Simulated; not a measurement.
# Bi2Se2Te, r2SCAN: a self-consistent calculation at fixed positions

Program: an electronic-structure code (development build), plane waves with its own PAW datasets. The cell matches entry 9004849 of the Crystallography Open Database, at 0.976 times its volume per atom.

## Input

Lengths are in Å, energies in eV and positions fractional. Keys for the starting density, mixing and convergence are left out.

```yaml
crystal:
  lattice:
    - [4.149195, 0.0, 0.0]
    - [-2.074597, 3.593314, 0.0]
    - [-2.074597, 1.197771, 9.633839]
  atoms:
    - { symbol: Bi, position: [0.39806, 0.60194, 0.19418] }
    - { symbol: Bi, position: [0.60194, 0.39806, 0.80582] }
    - { symbol: Se, position: [0.2116, 0.7884, 0.6348] }
    - { symbol: Se, position: [0.7884, 0.2116, 0.3652] }
    - { symbol: Te, position: [0.0, 0.0, 0.0] }
kpoints:
  mp_grid: { grid: [5, 5, 2], shift: [0.0, 0.0, 0.5] }
magnetization:
  spin_polarized: false
scf:
  occupations: { method: fermi_dirac }
  lower_state_search: "off"
hamiltonian:
  pseudopotentials: { kind: paw }
  xc: r2scan
basis:
  ecutwfc: 500
```

## Result

- Free energy: -42774.3387 eV per cell, -8554.8677 eV per atom (its zero depends on the PAW datasets)
- Energy extrapolated to zero smearing: -42774.3383 eV per cell
- Valence electrons: 78
- k-points at the start of the run: 15
- Spin: not polarised

Electrons near each atom are the smooth valence density's integral over a sphere (radii in Å: Bi 1.40, Se 1.40, Te 1.40). The spheres may overlap, only waves up to 11 Å⁻¹ are summed, and the values aren't ionic charges.

| Atom | Electrons |
|---|---|
| Bi 1 | 12.73 |
| Bi 2 | 12.73 |
| Se 3 | 14.88 |
| Se 4 | 14.88 |
| Te 5 | 14.29 |

Long-wave Fourier components of the smooth valence density, as its integral over the cell times exp(-iG·r), in electrons:

| h k l | d, Å | Re | Im |
|---|---|---|---|
| 0 0 1 | 9.634 | 4.20 | 0.00 |
| 0 0 2 | 4.817 | -7.78 | 0.00 |
| 0 1 0 | 3.566 | 1.72 | 0.00 |
| 1 0 0 | 3.566 | 1.72 | 0.00 |
| 1 -1 -1 | 3.566 | 1.72 | 0.00 |
| 0 1 1 | 3.487 | -5.34 | 0.00 |
| 1 0 -1 | 3.487 | -5.34 | 0.00 |
| 1 -1 0 | 3.487 | -5.34 | 0.00 |
| 1 0 1 | 3.217 | 8.86 | 0.00 |
| 1 -1 -2 | 3.217 | 8.86 | 0.00 |
| 0 1 -1 | 3.217 | 8.86 | 0.00 |
| 0 0 3 | 3.211 | 14.1 | 0.00 |
| 0 1 2 | 3.052 | 46.1 | 0.00 |
| 1 -1 1 | 3.052 | 46.1 | 0.00 |

This state isn't known to be the ground state.
